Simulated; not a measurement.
# Ni2In2, PBE: a self-consistent calculation at fixed positions

Program: an electronic-structure code (development build), plane waves with its own PAW datasets. The cell is a known structure type with other elements put in, at an estimated volume, with no exact symmetry. It was generated, and needn't be a real material.

## Input

Lengths are in Å, energies in eV and positions fractional. Keys for the starting density, mixing and convergence are left out.

```yaml
crystal:
  lattice:
    - [0.027478, 5.116708, 4.91462]
    - [2.680619, -0.051634, 2.522682]
    - [2.624097, 2.567205, 0.004888]
  atoms:
    - { symbol: Ni, position: [0.000169, 0.014899, 0.036596], spin: 1.36, spin_axis: [-0.19567, 0.98006, -0.0347] }
    - { symbol: In, position: [0.254749, 0.477294, 0.534464] }
    - { symbol: Ni, position: [0.500169, 0.014899, 0.036596], spin: 1.36, spin_axis: [-0.25823, -0.53321, 0.80561] }
    - { symbol: In, position: [0.754749, 0.477294, 0.534464] }
kpoints:
  mp_grid: { grid: [3, 6, 6], shift: [0.0, 0.0, 0.5] }
magnetization:
  noncollinear: true
  spin_orbit: false
scf:
  occupations: { method: fermi_dirac }
hamiltonian:
  pseudopotentials: { kind: paw }
  xc: pbe
basis:
  ecutwfc: 420
```

## Result

The moments were held by a constraint that the input above leaves out: spin_locking {"lock_directions": true}.

- Free energy: -22874.1263 eV per cell, -5718.5316 eV per atom (its zero depends on the PAW datasets)
- Energy extrapolated to zero smearing: -22874.0959 eV per cell
- Valence electrons: 62
- k-points at the start of the run: 54
- Spin: spinor wavefunctions, with every site's spin moment under 0.01 μB

Electrons near each atom are the smooth valence density's integral over a sphere (radii in Å: Ni 1.38, In 1.40). The spheres may overlap, only waves up to 11 Å⁻¹ are summed, and the values aren't ionic charges.

| Atom | Electrons |
|---|---|
| Ni 1 | 17.70 |
| In 2 | 11.69 |
| Ni 3 | 17.70 |
| In 4 | 11.69 |

Long-wave Fourier components of the smooth valence density, as the integral over the cell of the density times exp(-iG·r), in electrons:

| h k l | d, Å | Re | Im |
|---|---|---|---|
| 0 1 0 | 3.036 | 12.2 | -4.78 |
| 2 1 1 | 2.956 | 10.9 | -6.72 |
| 0 0 1 | 2.950 | 11.8 | -2.97 |
| 2 0 0 | 2.933 | 12.2 | 0.83 |
| 0 1 1 | 2.644 | 37.5 | -9.11 |
| 2 0 1 | 2.588 | 37.0 | -9.33 |
| 2 1 0 | 2.486 | 36.8 | -1.33 |
| 2 -1 0 | 1.864 | 28.1 | 0.11 |
| 2 2 1 | 1.837 | 26.1 | -7.89 |
| 2 1 2 | 1.835 | 24.4 | -13.2 |
| 0 1 -1 | 1.814 | 26.7 | 5.48 |
| 2 0 -1 | 1.787 | 26.4 | 5.54 |
| 4 1 1 | 1.772 | 25.6 | -7.59 |
| 0 2 1 | 1.605 | 9.05 | -7.35 |
